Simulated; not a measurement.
# Fe2Al4O8, a composed functional: a self-consistent calculation at fixed positions

Program: an electronic-structure code (development build), plane waves with its own PAW datasets. The cell is strained, with displaced atoms. It was generated, and needn't be a real material.

## Input

Lengths are in Å, energies in eV and positions fractional. Keys for the starting density, mixing and convergence are left out.

```yaml
crystal:
  lattice:
    - [-0.090565, 4.216624, 3.996812]
    - [4.266834, -0.073166, 3.979413]
    - [4.312361, 4.244752, -0.118693]
  atoms:
    - { symbol: Fe, position: [0.135961, 0.118638, 0.104743] }
    - { symbol: Fe, position: [0.88727, 0.854761, 0.871665] }
    - { symbol: Al, position: [0.49089, 0.499473, 0.492916] }
    - { symbol: Al, position: [0.000726, 0.489412, 0.494999] }
    - { symbol: Al, position: [0.527867, 0.522069, 0.969703] }
    - { symbol: Al, position: [0.480516, 0.018551, 0.504809] }
    - { symbol: O, position: [0.248988, 0.26598, 0.26915] }
    - { symbol: O, position: [0.31045, 0.745219, 0.739478] }
    - { symbol: O, position: [0.260549, 0.262153, 0.709886] }
    - { symbol: O, position: [0.717171, 0.286309, 0.756552] }
    - { symbol: O, position: [0.728627, 0.259221, 0.241892] }
    - { symbol: O, position: [0.749079, 0.724185, 0.750075] }
    - { symbol: O, position: [0.258808, 0.707138, 0.244005] }
    - { symbol: O, position: [0.783465, 0.753593, 0.241673] }
kpoints:
  mp_grid: { grid: [4, 4, 4], shift: [0.5, 0.5, 0.5] }
magnetization:
  spin_polarized: false
scf:
  occupations: { method: methfessel_paxton, width: 0.0184 }
  lower_state_search: "off"
hamiltonian:
  pseudopotentials: { kind: paw }
  xc: { exchange: { rpbe: 0.28, b88: 0.72 }, correlation: lda }
basis:
  ecutwfc: 420
```

## Result

- Free energy: -15864.5318 eV per cell, -1133.1808 eV per atom (its zero depends on the PAW datasets)
- Energy extrapolated to zero smearing: -15864.5316 eV per cell
- Valence electrons: 92
- k-points at the start of the run: 32
- Spin: not polarised

Electrons near each atom are the smooth valence density's integral over a sphere (radii in Å: Fe 1.40, Al 1.40, O 0.95). The spheres may overlap, only waves up to 11 Å⁻¹ are summed, and the values aren't ionic charges.

| Atom | Electrons |
|---|---|
| Fe 1 | 15.74 |
| Fe 2 | 16.03 |
| Al 3 | 2.59 |
| Al 4 | 2.96 |
| Al 5 | 3.58 |
| Al 6 | 3.04 |
| O 7 | 5.77 |
| O 8 | 5.84 |
| O 9 | 5.85 |
| O 10 | 5.77 |
| O 11 | 5.76 |
| O 12 | 5.88 |
| O 13 | 5.80 |
| O 14 | 5.74 |

Long-wave Fourier components of the smooth valence density, as its integral over the cell times exp(-iG·r), in electrons:

| h k l | d, Å | Re | Im |
|---|---|---|---|
| 0 0 1 | 4.939 | 16.2 | 1.51 |
| 1 0 0 | 4.890 | 13.2 | -1.29 |
| 0 1 0 | 4.865 | 10.7 | 1.35 |
| 1 1 1 | 4.752 | -8.61 | -1.87 |
| 0 1 1 | 4.333 | -0.09 | 1.46 |
| 1 0 1 | 4.266 | 1.06 | -0.54 |
| 1 1 0 | 4.045 | -1.25 | 0.81 |
| 1 -1 0 | 3.057 | 23.7 | -4.24 |
| 1 1 2 | 3.023 | -22.9 | -3.90 |
| 1 0 -1 | 3.006 | 23.3 | 2.53 |
| 0 1 -1 | 2.972 | 23.0 | 2.24 |
| 1 2 1 | 2.910 | -23.1 | -1.11 |
| 2 1 1 | 2.900 | -23.2 | -1.85 |
| 1 -1 -1 | 2.618 | 12.5 | -4.13 |

This state isn't known to be the ground state.
